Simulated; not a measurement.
# Rh2La2K4, PBE: a self-consistent calculation at fixed positions

Program: an electronic-structure code (development build), plane waves with its own PAW datasets. The cell is a known structure type with other elements put in, then strained and with its atoms displaced. It was generated, and needn't be a real material.

## Input

Lengths are in Å, energies in eV and positions fractional. Keys for the starting density, mixing and convergence are left out.

```yaml
crystal:
  lattice:
    - [5.02187, -0.009449, -0.002574]
    - [2.521747, -5.691048, 0.02188]
    - [0.004567, 0.035918, -8.84222]
  atoms:
    - { symbol: Rh, position: [0.800585, 0.441795, 0.741894], spin: 1, spin_axis: [-0.6061, 0.75395, -0.25337] }
    - { symbol: Rh, position: [0.228953, 0.582656, 0.210612], spin: 1, spin_axis: [0.75715, -0.65168, 0.04513] }
    - { symbol: La, position: [0.111173, 0.858409, 0.765248] }
    - { symbol: La, position: [0.951855, 0.115377, 0.225728] }
    - { symbol: K, position: [0.356818, 0.256139, 0.983896] }
    - { symbol: K, position: [0.607817, 0.70927, 0.465706] }
    - { symbol: K, position: [0.657573, 0.676249, 0.01674] }
    - { symbol: K, position: [0.316762, 0.295555, 0.543753] }
kpoints:
  mp_grid: { grid: [4, 3, 2], shift: [0.5, 0.0, 0.5] }
magnetization:
  noncollinear: true
  spin_orbit: false
scf:
  occupations: { method: cold, width: 0.2998 }
hamiltonian:
  pseudopotentials: { kind: paw }
  xc: pbe
basis:
  ecutwfc: 420
```

## Result

- Free energy: -31451.7733 eV per cell, -3931.4717 eV per atom (its zero depends on the PAW datasets)
- Energy extrapolated to zero smearing: -31451.7488 eV per cell
- Valence electrons: 92
- k-points at the start of the run: 12
- Spin: spinor wavefunctions, with every site's spin moment under 0.01 μB

Electrons near each atom are the smooth valence density's integral over a sphere (radii in Å: Rh 1.40, La 1.40, K 1.40). The spheres may overlap, only waves up to 11 Å⁻¹ are summed, and the values aren't ionic charges.

| Atom | Electrons |
|---|---|
| Rh 1 | 16.07 |
| Rh 2 | 16.06 |
| La 3 | 8.15 |
| La 4 | 8.17 |
| K 5 | 8.00 |
| K 6 | 7.94 |
| K 7 | 8.02 |
| K 8 | 7.93 |

Long-wave Fourier components of the smooth valence density, as its integral over the cell times exp(-iG·r), in electrons:

| h k l | d, Å | Re | Im |
|---|---|---|---|
| 0 0 1 | 8.842 | 5.94 | 0.98 |
| 0 1 0 | 5.686 | -23.8 | 2.31 |
| 0 1 -1 | 4.800 | -7.41 | 2.95 |
| 0 1 1 | 4.765 | 5.69 | -0.97 |
| 1 1 0 | 4.600 | 2.46 | -5.67 |
| 1 0 0 | 4.588 | 2.04 | -4.42 |
| 0 0 2 | 4.421 | -14.0 | -9.36 |
| 1 1 -1 | 4.085 | -16.4 | 8.40 |
| 1 0 1 | 4.079 | -14.8 | -0.29 |
| 1 1 1 | 4.077 | 20.1 | -0.93 |
| 1 0 -1 | 4.065 | 17.8 | -3.63 |
| 0 1 -2 | 3.504 | 10.7 | -8.24 |
| 0 1 2 | 3.477 | 6.24 | 4.43 |
| 1 1 -2 | 3.191 | -29.4 | 1.92 |

This state isn't known to be the ground state.
